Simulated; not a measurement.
# Ba4Ni2As4, PBE: a self-consistent calculation at fixed positions

Program: an electronic-structure code (development build), plane waves with its own PAW datasets. The cell is a known structure type with other elements put in, at an estimated volume. It was generated, and needn't be a real material.

## Input

Lengths are in Å, energies in eV and positions fractional. Keys for the starting density, mixing and convergence are left out.

```yaml
crystal:
  lattice:
    - [6.588123, 0.0, 0.0]
    - [3.294062, -6.991812, 0.0]
    - [0.0, 0.0, -5.782794]
  atoms:
    - { symbol: Ba, position: [0.78674, 0.42652, 0.75] }
    - { symbol: Ba, position: [0.21326, 0.57348, 0.25] }
    - { symbol: Ba, position: [0.41364, 0.17272, 0.75] }
    - { symbol: Ba, position: [0.58636, 0.82728, 0.25] }
    - { symbol: Ni, position: [0.0, 0.0, 0.0] }
    - { symbol: Ni, position: [0.0, 0.0, 0.5] }
    - { symbol: As, position: [0.27219, 0.79576, 0.75] }
    - { symbol: As, position: [0.72781, 0.20424, 0.25] }
    - { symbol: As, position: [0.06795, 0.20424, 0.25] }
    - { symbol: As, position: [0.93205, 0.79576, 0.75] }
kpoints:
  mp_grid: { grid: [3, 3, 3], shift: [0.0, 0.5, 0.0] }
magnetization:
  spin_polarized: false
scf:
  occupations: { method: gaussian, width: 0.2265 }
  lower_state_search: "off"
hamiltonian:
  pseudopotentials: { kind: paw }
  xc: pbe
basis:
  ecutwfc: 420
```

## Result

- Free energy: -54907.6332 eV per cell, -5490.7633 eV per atom (its zero depends on the PAW datasets)
- Energy extrapolated to zero smearing: -54907.5258 eV per cell
- Valence electrons: 136
- k-points at the start of the run: 8
- Spin: not polarised

Electrons near each atom are the smooth valence density's integral over a sphere (radii in Å: Ba 1.40, Ni 1.38, As 1.40). The spheres may overlap, only waves up to 11 Å⁻¹ are summed, and the values aren't ionic charges.

| Atom | Electrons |
|---|---|
| Ba 1 | 7.42 |
| Ba 2 | 7.42 |
| Ba 3 | 7.40 |
| Ba 4 | 7.40 |
| Ni 5 | 17.97 |
| Ni 6 | 17.97 |
| As 7 | 14.40 |
| As 8 | 14.40 |
| As 9 | 14.40 |
| As 10 | 14.40 |

Long-wave Fourier components of the smooth valence density, as its integral over the cell times exp(-iG·r), in electrons:

| h k l | d, Å | Re | Im |
|---|---|---|---|
| 0 1 0 | 6.992 | 43.0 | 0.00 |
| 1 0 0 | 5.960 | 44.9 | 0.00 |
| 1 1 0 | 5.960 | 44.9 | 0.00 |
| 0 1 1 | 4.456 | -31.9 | 0.00 |
| 0 1 -1 | 4.456 | 31.9 | 0.00 |
| 1 0 1 | 4.150 | 8.70 | 0.00 |
| 1 0 -1 | 4.150 | -8.70 | 0.00 |
| 1 1 1 | 4.150 | -8.70 | 0.00 |
| 1 1 -1 | 4.150 | 8.70 | 0.00 |
| 1 2 0 | 3.805 | 16.5 | 0.00 |
| 1 -1 0 | 3.805 | 16.5 | 0.00 |
| 0 2 0 | 3.496 | -7.51 | 0.00 |
| 2 1 0 | 3.294 | 20.9 | 0.00 |
| 1 2 1 | 3.179 | -31.9 | 0.00 |

This state isn't known to be the ground state.
